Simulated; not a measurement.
# Ga2Pt2Mn2Be, PBE: a self-consistent calculation at fixed positions

Program: an electronic-structure code (development build), plane waves with its own PAW datasets. The cell is a crystal's, with a point defect. It was generated, and needn't be a real material.

## Input

Lengths are in Å, energies in eV and positions fractional. Keys for the starting density, mixing and convergence are left out.

```yaml
crystal:
  lattice:
    - [4.386807, 0.015383, -0.014268]
    - [-2.180081, 3.823124, 0.003872]
    - [-0.018382, -0.004853, 5.673693]
  atoms:
    - { symbol: Ga, position: [0.315264, 0.635341, 0.754435] }
    - { symbol: Ga, position: [0.676202, 0.308176, 0.284537] }
    - { symbol: Pt, position: [0.380454, 0.661271, 0.254439] }
    - { symbol: Pt, position: [0.614172, 0.314758, 0.73376] }
    - { symbol: Mn, position: [0.982415, 0.989241, 0.027168] }
    - { symbol: Mn, position: [0.971715, 0.963247, 0.504682] }
    - { symbol: Be, position: [0.964862, 0.55714, 0.497576] }
kpoints:
  mp_grid: { grid: [5, 5, 3], shift: [0.5, 0.5, 0.0] }
magnetization:
  spin_polarized: false
scf:
  occupations: { method: fermi_dirac }
  lower_state_search: "off"
hamiltonian:
  pseudopotentials: { kind: paw }
  xc: pbe
basis:
  ecutwfc: 420
```

## Result

- Free energy: -40497.7422 eV per cell, -5785.3917 eV per atom (its zero depends on the PAW datasets)
- Energy extrapolated to zero smearing: -40497.5563 eV per cell
- Valence electrons: 94
- k-points at the start of the run: 38
- Spin: not polarised

Electrons near each atom are the smooth valence density's integral over a sphere (radii in Å: Ga 1.40, Pt 1.40, Mn 1.40, Be 1.31). The spheres may overlap, only waves up to 11 Å⁻¹ are summed, and the values aren't ionic charges.

| Atom | Electrons |
|---|---|
| Ga 1 | 12.45 |
| Ga 2 | 12.70 |
| Pt 3 | 17.18 |
| Pt 4 | 17.30 |
| Mn 5 | 14.20 |
| Mn 6 | 14.68 |
| Be 7 | 5.10 |

Long-wave Fourier components of the smooth valence density, as its integral over the cell times exp(-iG·r), in electrons:

| h k l | d, Å | Re | Im |
|---|---|---|---|
| 0 0 1 | 5.674 | -5.90 | -1.71 |
| 0 1 0 | 3.831 | -0.16 | 1.16 |
| 1 0 0 | 3.818 | -3.55 | 3.10 |
| 1 -1 0 | 3.795 | 5.00 | 1.35 |
| 1 0 -1 | 3.177 | -0.60 | -2.15 |
| 0 1 -1 | 3.177 | -2.60 | 3.70 |
| 0 1 1 | 3.172 | 6.64 | -2.09 |
| 1 -1 -1 | 3.162 | -4.72 | 4.65 |
| 1 0 1 | 3.158 | 2.69 | -4.91 |
| 1 -1 1 | 3.148 | 8.97 | 3.46 |
| 0 0 2 | 2.837 | -17.0 | -1.27 |
| 1 0 -2 | 2.284 | 35.0 | 7.58 |
| 0 1 -2 | 2.282 | 29.5 | 8.12 |
| 0 1 2 | 2.278 | 31.7 | -0.63 |

This state isn't known to be the ground state.
